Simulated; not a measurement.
# MnWO6Sr2, r2SCAN +U: a self-consistent calculation at fixed positions

Program: an electronic-structure code (development build), plane waves with its own PAW datasets. The cell is a known structure type with other elements put in, at an estimated volume. It was generated, and needn't be a real material.

## Input

Lengths are in Å, energies in eV and positions fractional. Keys for the starting density, mixing and convergence are left out.

```yaml
crystal:
  lattice:
    - [0.0, 3.922474, 3.922474]
    - [3.922474, 0.0, 3.922474]
    - [3.922474, 3.922474, 0.0]
  atoms:
    - { symbol: Mn, position: [0.5, 0.5, 0.5] }
    - { symbol: W, position: [0.0, 0.0, 0.0] }
    - { symbol: O, position: [0.725, 0.275, 0.275] }
    - { symbol: O, position: [0.275, 0.725, 0.275] }
    - { symbol: O, position: [0.275, 0.725, 0.725] }
    - { symbol: O, position: [0.725, 0.275, 0.725] }
    - { symbol: O, position: [0.275, 0.275, 0.725] }
    - { symbol: O, position: [0.725, 0.725, 0.275] }
    - { symbol: Sr, position: [0.25, 0.25, 0.25] }
    - { symbol: Sr, position: [0.75, 0.75, 0.75] }
kpoints:
  mp_grid: { grid: [4, 4, 4], shift: [0.0, 0.0, 0.0] }
magnetization:
  spin_polarized: false
scf:
  occupations: { method: gaussian, width: 0.0503 }
  lower_state_search: "off"
hamiltonian:
  pseudopotentials: { kind: paw }
  xc: r2scan
  hubbard:
    projectors: all-electron-ortho-atomic
    sites:
      - { species: Mn, l: d, u_eff: 3.14 }
      - { species: W, l: d, u_eff: 2.69 }
basis:
  ecutwfc: 500
```

## Result

- Free energy: -24822.6937 eV per cell, -2482.2694 eV per atom (its zero depends on the PAW datasets)
- Energy extrapolated to zero smearing: -24822.6853 eV per cell
- Valence electrons: 85
- k-points at the start of the run: 8
- Spin: not polarised

Electrons near each atom are the smooth valence density's integral over a sphere (radii in Å: Mn 1.40, W 1.40, O 0.95, Sr 1.40). The spheres may overlap, only waves up to 11 Å⁻¹ are summed, and the values aren't ionic charges.

| Atom | Electrons |
|---|---|
| Mn 1 | 17.83 |
| W 2 | 12.19 |
| O 3 | 5.77 |
| O 4 | 5.77 |
| O 5 | 5.77 |
| O 6 | 5.77 |
| O 7 | 5.77 |
| O 8 | 5.77 |
| Sr 9 | 8.04 |
| Sr 10 | 8.04 |

Eigenvalues of the Hubbard occupation matrices (for one spin):

- Mn 1 3d: 0.30 0.30 0.70 0.70 0.70
- W 2 5d: 0.31 0.31 0.49 0.49 0.49

Long-wave Fourier components of the smooth valence density, as the integral over the cell of the density times exp(-iG·r), in electrons:

| h k l | d, Å | Re | Im |
|---|---|---|---|
| 0 0 1 | 4.529 | -7.38 | 0.00 |
| 0 1 0 | 4.529 | -7.38 | 0.00 |
| 1 0 0 | 4.529 | -7.38 | 0.00 |
| 1 1 1 | 4.529 | -7.38 | 0.00 |
| 0 1 1 | 3.922 | 19.5 | 0.00 |
| 1 0 1 | 3.922 | 19.5 | 0.00 |
| 1 1 0 | 3.922 | 19.5 | 0.00 |
| 1 2 1 | 2.774 | 16.9 | 0.00 |
| 2 1 1 | 2.774 | 16.9 | 0.00 |
| 0 1 -1 | 2.774 | 16.9 | 0.00 |
| 1 0 -1 | 2.774 | 16.9 | 0.00 |
| 1 1 2 | 2.774 | 16.9 | 0.00 |
| 1 -1 0 | 2.774 | 16.9 | 0.00 |
| 0 1 2 | 2.365 | -2.40 | 0.00 |

A later search on this cell and these settings reached a state 16 meV per atom lower, so the state above isn't the ground state. Spin polarisation was switched off, and a magnetic state may lie much lower.
